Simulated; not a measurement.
# Sc2N2, PBE: a self-consistent calculation at fixed positions

Program: an electronic-structure code (development build), plane waves with its own PAW datasets. The cell is strained, with displaced atoms. It was generated, and needn't be a real material.

## Input

Lengths are in Å, energies in eV and positions fractional. Keys for the starting density, mixing and convergence are left out.

```yaml
crystal:
  lattice:
    - [-2.23018, 4.415851, 2.237566]
    - [2.200545, -0.002721, 2.213373]
    - [2.215304, 2.209228, -0.01748]
  atoms:
    - { symbol: Sc, position: [0.238184, 0.798653, 0.461732] }
    - { symbol: Sc, position: [0.761965, 0.26245, 0.509465] }
    - { symbol: "N", position: [0.99108, 0.976962, 0.020688] }
    - { symbol: "N", position: [0.501138, 0.482884, 0.037824] }
kpoints:
  mp_grid: { grid: [4, 7, 7], shift: [0.0, 0.0, 0.5] }
magnetization:
  spin_polarized: false
scf:
  occupations: { method: fermi_dirac }
  lower_state_search: "off"
hamiltonian:
  pseudopotentials: { kind: paw }
  xc: pbe
basis:
  ecutwfc: 420
```

## Result

- Free energy: -5046.8518 eV per cell, -1261.7130 eV per atom (its zero depends on the PAW datasets)
- Energy extrapolated to zero smearing: -5046.8514 eV per cell
- Valence electrons: 32
- k-points at the start of the run: 99
- Spin: not polarised

Electrons near each atom are the smooth valence density's integral over a sphere (radii in Å: Sc 1.40, N 1.02). The spheres may overlap, only waves up to 11 Å⁻¹ are summed, and the values aren't ionic charges.

| Atom | Electrons |
|---|---|
| Sc 1 | 10.14 |
| Sc 2 | 10.17 |
| N 3 | 5.03 |
| N 4 | 4.92 |

Long-wave Fourier components of the smooth valence density, as the integral over the cell of the density times exp(-iG·r), in electrons:

| h k l | d, Å | Re | Im |
|---|---|---|---|
| 1 0 0 | 5.140 | 1.28 | 0.29 |
| 0 1 0 | 2.676 | 1.30 | -0.12 |
| 1 0 1 | 2.672 | -2.44 | 0.31 |
| 0 1 1 | 2.662 | 0.47 | 0.42 |
| 0 0 1 | 2.574 | -4.92 | -2.12 |
| 2 0 0 | 2.570 | -4.86 | 0.31 |
| 1 -1 0 | 2.551 | -4.58 | -2.69 |
| 1 1 1 | 2.547 | -4.85 | 0.92 |
| 1 1 0 | 2.228 | 14.2 | -0.99 |
| 1 -1 -1 | 2.215 | 14.3 | 1.35 |
| 2 0 1 | 2.209 | 13.8 | 0.10 |
| 1 0 -1 | 2.052 | 0.69 | -0.14 |
| 2 1 1 | 2.029 | -1.50 | 0.72 |
| 2 -1 0 | 2.027 | -2.09 | -0.22 |

This state isn't known to be the ground state.
